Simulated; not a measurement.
# NiCl2, a composed functional: a self-consistent calculation at fixed positions

Program: an electronic-structure code (development build), plane waves with its own PAW datasets. The cell is strained, with displaced atoms. It was generated, and needn't be a real material.

## Input

Lengths are in Å, energies in eV and positions fractional. Keys for the starting density, mixing and convergence are left out.

```yaml
crystal:
  lattice:
    - [3.539371, -0.120785, 0.083466]
    - [-1.874288, 2.965825, -0.031328]
    - [0.205861, -1.917357, 6.083393]
  atoms:
    - { symbol: Ni, position: [0.070611, 0.992983, 0.990639], spin: 2.0 }
    - { symbol: Cl, position: [0.218054, 0.471997, 0.71133] }
    - { symbol: Cl, position: [0.615034, 0.457643, 0.28155] }
kpoints:
  mp_grid: { grid: [4, 4, 2], shift: [0, 0, 0] }
magnetization:
  spin_polarized: true
scf:
  occupations: { method: fermi_dirac, width: 0.0382 }
hamiltonian:
  pseudopotentials: { kind: paw }
  xc: { preset: r2scan0, exx: 0.295 }
basis:
  ecutwfc: 500
```

## Result

The hybrid ran on the mesh above. Its free energy and density were then corrected to a 6×6×3 mesh, by adding the change that an r2SCAN run showed between the two meshes.

- Free energy: -8011.8727 eV per cell, -2670.6242 eV per atom (its zero depends on the PAW datasets)
- Valence electrons: 32
- k-points at the start of the run: 20
- Spin: collinear
- Total spin moment of the cell: about 2.0 μB

Electrons near each atom are the smooth valence density's integral over a sphere (radii in Å: Ni 1.38, Cl 1.28). The spheres may overlap, only waves up to 11 Å⁻¹ are summed, and the values aren't ionic charges. The spin moments are the program's own, from other spheres that don't overlap.

| Atom | Electrons | Spin moment, μB |
|---|---|---|
| Ni 1 | 16.84 | 1.77 |
| Cl 2 | 6.20 | 0.09 |
| Cl 3 | 6.24 | 0.07 |

Long-wave Fourier components of the smooth valence density, as its integral over the cell times exp(-iG·r), in electrons:

| h k l | d, Å | Re | Im |
|---|---|---|---|
| 0 0 1 | 6.085 | 13.7 | 0.88 |
| 1 -1 0 | 3.052 | 13.7 | -5.75 |
| 0 0 2 | 3.043 | 6.75 | 1.30 |
| 1 -1 1 | 2.980 | 5.56 | -7.83 |
| 1 0 0 | 2.908 | 9.99 | -6.77 |
| 0 1 -1 | 2.860 | 14.7 | 0.12 |
| 0 1 0 | 2.771 | 6.86 | -0.80 |
| 1 0 -1 | 2.752 | 6.63 | -8.81 |
| 1 -1 -1 | 2.530 | 14.9 | -5.14 |
| 1 0 1 | 2.513 | 15.6 | -1.97 |
| 0 1 -2 | 2.438 | 16.2 | -0.14 |
| 1 -1 2 | 2.413 | 11.7 | -4.16 |
| 0 1 1 | 2.281 | 12.0 | 1.33 |
| 1 0 -2 | 2.236 | 11.9 | -4.91 |

This state isn't known to be the ground state.
